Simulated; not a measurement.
# Ca2Au4, a composed functional: a self-consistent calculation at fixed positions

Program: an electronic-structure code (development build), plane waves with its own PAW datasets. The cell matches entry 1510368 of the Crystallography Open Database, at 1.028 times its volume per atom.

## Input

Lengths are in Å, energies in eV and positions fractional. Keys for the starting density, mixing and convergence are left out.

```yaml
crystal:
  lattice:
    - [-2.32092834, 3.5747342, 4.06414735]
    - [2.32092834, -3.5747342, 4.06414735]
    - [2.32092834, 3.5747342, -4.06414735]
  atoms:
    - { symbol: Ca, position: [0.8, 0.55, 0.25] }
    - { symbol: Ca, position: [0.2, 0.45, 0.75] }
    - { symbol: Au, position: [0.22, 0.17, 0.05] }
    - { symbol: Au, position: [0.62, 0.17, 0.45] }
    - { symbol: Au, position: [0.78, 0.83, 0.95] }
    - { symbol: Au, position: [0.38, 0.83, 0.55] }
kpoints:
  mp_grid: { grid: [4, 5, 5], shift: [0.0, 0.5, 0.5] }
magnetization:
  spin_polarized: false
scf:
  occupations: { method: cold, width: 0.034 }
  lower_state_search: "off"
hamiltonian:
  pseudopotentials: { kind: paw }
  xc: { exchange: { slater: 0.28, rpbe: 0.72 }, correlation: vwn5 }
basis:
  ecutwfc: 420
```

## Result

- Free energy: -56241.4040 eV per cell, -9373.5673 eV per atom (its zero depends on the PAW datasets)
- Energy extrapolated to zero smearing: -56241.4042 eV per cell
- Valence electrons: 96
- k-points at the start of the run: 51
- Spin: not polarised

Electrons near each atom are the smooth valence density's integral over a sphere (radii in Å: Ca 1.40, Au 1.40). The spheres may overlap, only waves up to 11 Å⁻¹ are summed, and the values aren't ionic charges.

| Atom | Electrons |
|---|---|
| Ca 1 | 8.40 |
| Ca 2 | 8.40 |
| Au 3 | 17.95 |
| Au 4 | 17.95 |
| Au 5 | 17.95 |
| Au 6 | 17.95 |

Long-wave Fourier components of the smooth valence density, as its integral over the cell times exp(-iG·r), in electrons:

| h k l | d, Å | Re | Im |
|---|---|---|---|
| 0 1 -1 | 5.368 | 12.6 | 0.00 |
| 1 0 0 | 5.368 | -12.6 | 0.00 |
| 1 1 -1 | 4.064 | -19.9 | 0.00 |
| 0 1 0 | 4.031 | 14.8 | 0.00 |
| 1 0 -1 | 4.031 | 14.7 | 0.00 |
| 1 -1 1 | 3.575 | 30.9 | 0.00 |
| 0 2 -1 | 2.811 | 17.7 | 0.00 |
| 1 1 0 | 2.811 | -17.7 | 0.00 |
| 1 1 -2 | 2.811 | 17.7 | 0.00 |
| 2 0 -1 | 2.811 | -17.7 | 0.00 |
| 0 2 -2 | 2.684 | -26.5 | 0.00 |
| 2 0 0 | 2.684 | -26.5 | 0.00 |
| 0 1 -2 | 2.675 | 26.0 | 0.00 |
| 1 0 1 | 2.675 | 26.0 | 0.00 |

This state isn't known to be the ground state.
